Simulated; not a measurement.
# Mg4Li4N4, a composed functional: a self-consistent calculation at fixed positions

Program: an electronic-structure code (development build), plane waves with its own PAW datasets. The cell is strained, with displaced atoms. It was generated, and needn't be a real material.

## Input

Lengths are in Å, energies in eV and positions fractional. Keys for the starting density, mixing and convergence are left out.

```yaml
crystal:
  lattice:
    - [7.076382, -0.10868, 0.056948]
    - [-0.053241, 3.543726, -0.07944]
    - [0.039889, -0.113585, 4.98105]
  atoms:
    - { symbol: Mg, position: [0.146213, 0.158828, 0.004452] }
    - { symbol: Mg, position: [0.36086, 0.760657, 0.475948] }
    - { symbol: Mg, position: [0.623601, 0.326033, 0.482844] }
    - { symbol: Mg, position: [0.828655, 0.765717, 0.948629] }
    - { symbol: Li, position: [0.09706, 0.242454, 0.528025] }
    - { symbol: Li, position: [0.419193, 0.744582, 0.022469] }
    - { symbol: Li, position: [0.585787, 0.305528, 0.976265] }
    - { symbol: Li, position: [0.888247, 0.709356, 0.492237] }
    - { symbol: "N", position: [0.393939, 0.232262, 0.300111] }
    - { symbol: "N", position: [0.11151, 0.760443, 0.784644] }
    - { symbol: "N", position: [0.900245, 0.264754, 0.26177] }
    - { symbol: "N", position: [0.602513, 0.764523, 0.761636] }
kpoints:
  mp_grid: { grid: [3, 5, 4], shift: [0.5, 0.0, 0.0] }
magnetization:
  spin_polarized: false
scf:
  occupations: { method: cold, width: 0.0122 }
  lower_state_search: "off"
hamiltonian:
  pseudopotentials: { kind: paw }
  xc: { exchange: rpw86, correlation: lyp }
basis:
  ecutwfc: 420
```

## Result

- Free energy: -10125.2671 eV per cell, -843.7723 eV per atom (its zero depends on the PAW datasets)
- Energy extrapolated to zero smearing: -10125.2671 eV per cell
- Valence electrons: 72
- k-points at the start of the run: 31
- Spin: not polarised

Electrons near each atom are the smooth valence density's integral over a sphere (radii in Å: Mg 1.40, Li 1.40, N 1.02). The spheres may overlap, only waves up to 11 Å⁻¹ are summed, and the values aren't ionic charges.

| Atom | Electrons |
|---|---|
| Mg 1 | 9.88 |
| Mg 2 | 9.74 |
| Mg 3 | 9.81 |
| Mg 4 | 9.67 |
| Li 5 | 3.48 |
| Li 6 | 3.68 |
| Li 7 | 3.53 |
| Li 8 | 3.51 |
| N 9 | 5.02 |
| N 10 | 4.94 |
| N 11 | 4.82 |
| N 12 | 5.01 |

Long-wave Fourier components of the smooth valence density, as the integral over the cell of the density times exp(-iG·r), in electrons:

| h k l | d, Å | Re | Im |
|---|---|---|---|
| 1 0 0 | 7.073 | -2.86 | 0.08 |
| 0 0 1 | 4.977 | -0.76 | 0.71 |
| 1 0 1 | 4.099 | 10.7 | 3.12 |
| 1 0 -1 | 4.042 | 15.8 | -1.25 |
| 0 1 0 | 3.540 | 1.42 | 2.12 |
| 2 0 0 | 3.537 | -0.15 | -1.21 |
| 1 -1 0 | 3.204 | 6.03 | -5.57 |
| 1 1 0 | 3.128 | 2.88 | -7.09 |
| 0 1 -1 | 2.948 | 22.2 | 1.76 |
| 2 0 1 | 2.904 | 8.99 | -4.88 |
| 2 0 -1 | 2.863 | -16.1 | -2.34 |
| 0 1 1 | 2.825 | -7.78 | 3.36 |
| 1 -1 1 | 2.754 | 17.1 | 4.42 |
| 1 1 -1 | 2.689 | -11.0 | 2.17 |

This state isn't known to be the ground state.
